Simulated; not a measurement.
# Y2Al2Ir6, r2SCAN: a self-consistent calculation at fixed positions

Program: an electronic-structure code (development build), plane waves with its own PAW datasets. The cell is a known structure type with other elements put in, at an estimated volume. It was generated, and needn't be a real material.

## Input

Lengths are in Å, energies in eV and positions fractional. Keys for the starting density, mixing and convergence are left out.

```yaml
crystal:
  lattice:
    - [2.052569, 3.55515, 0.0]
    - [-2.052569, 3.55515, 0.0]
    - [0.0, 0.0, 11.73534]
  atoms:
    - { symbol: "Y", position: [0.0, 0.0, 0.0] }
    - { symbol: "Y", position: [0.0, 0.0, 0.5] }
    - { symbol: Al, position: [0.3333, 0.3334, 0.25] }
    - { symbol: Al, position: [0.6666, 0.6667, 0.75] }
    - { symbol: Ir, position: [0.0, 0.0, 0.25] }
    - { symbol: Ir, position: [0.0, 0.0, 0.75] }
    - { symbol: Ir, position: [0.3333, 0.3334, 0.077] }
    - { symbol: Ir, position: [0.6666, 0.6667, 0.577] }
    - { symbol: Ir, position: [0.3333, 0.3334, 0.423] }
    - { symbol: Ir, position: [0.6667, 0.6667, 0.923] }
kpoints:
  mp_grid: { grid: [5, 5, 2], shift: [0.0, 0.0, 0.0] }
magnetization:
  spin_polarized: false
scf:
  occupations: { method: cold, width: 0.0327 }
  lower_state_search: "off"
hamiltonian:
  pseudopotentials: { kind: paw }
  xc: r2scan
basis:
  ecutwfc: 500
```

## Result

- Free energy: -80484.2705 eV per cell, -8048.4270 eV per atom (its zero depends on the PAW datasets)
- Energy extrapolated to zero smearing: -80484.2706 eV per cell
- Valence electrons: 130
- k-points at the start of the run: 26
- Spin: not polarised

Electrons near each atom are the smooth valence density's integral over a sphere (radii in Å: Y 1.40, Al 1.40, Ir 1.40). The spheres may overlap, only waves up to 11 Å⁻¹ are summed, and the values aren't ionic charges.

| Atom | Electrons |
|---|---|
| Y 1 | 9.79 |
| Y 2 | 9.79 |
| Al 3 | 4.40 |
| Al 4 | 4.40 |
| Ir 5 | 16.08 |
| Ir 6 | 16.08 |
| Ir 7 | 16.45 |
| Ir 8 | 16.45 |
| Ir 9 | 16.45 |
| Ir 10 | 16.45 |

Long-wave Fourier components of the smooth valence density, as its integral over the cell times exp(-iG·r), in electrons:

| h k l | d, Å | Re | Im |
|---|---|---|---|
| 0 0 2 | 5.868 | 17.5 | 0.00 |
| 0 1 0 | 3.555 | 11.6 | 0.01 |
| 1 0 0 | 3.555 | 11.6 | 0.00 |
| 1 1 0 | 3.555 | 11.6 | 0.00 |
| 0 1 1 | 3.402 | -19.5 | 0.01 |
| 0 1 -1 | 3.402 | 19.5 | -0.01 |
| 1 0 1 | 3.402 | -19.5 | 0.00 |
| 1 0 -1 | 3.402 | 19.5 | 0.01 |
| 1 1 1 | 3.402 | 19.5 | 0.00 |
| 1 1 -1 | 3.402 | -19.5 | 0.01 |
| 0 1 2 | 3.041 | -20.3 | 0.00 |
| 0 1 -2 | 3.041 | -20.3 | 0.00 |
| 1 0 2 | 3.041 | -20.3 | 0.00 |
| 1 0 -2 | 3.041 | -20.3 | -0.01 |

This state isn't known to be the ground state.
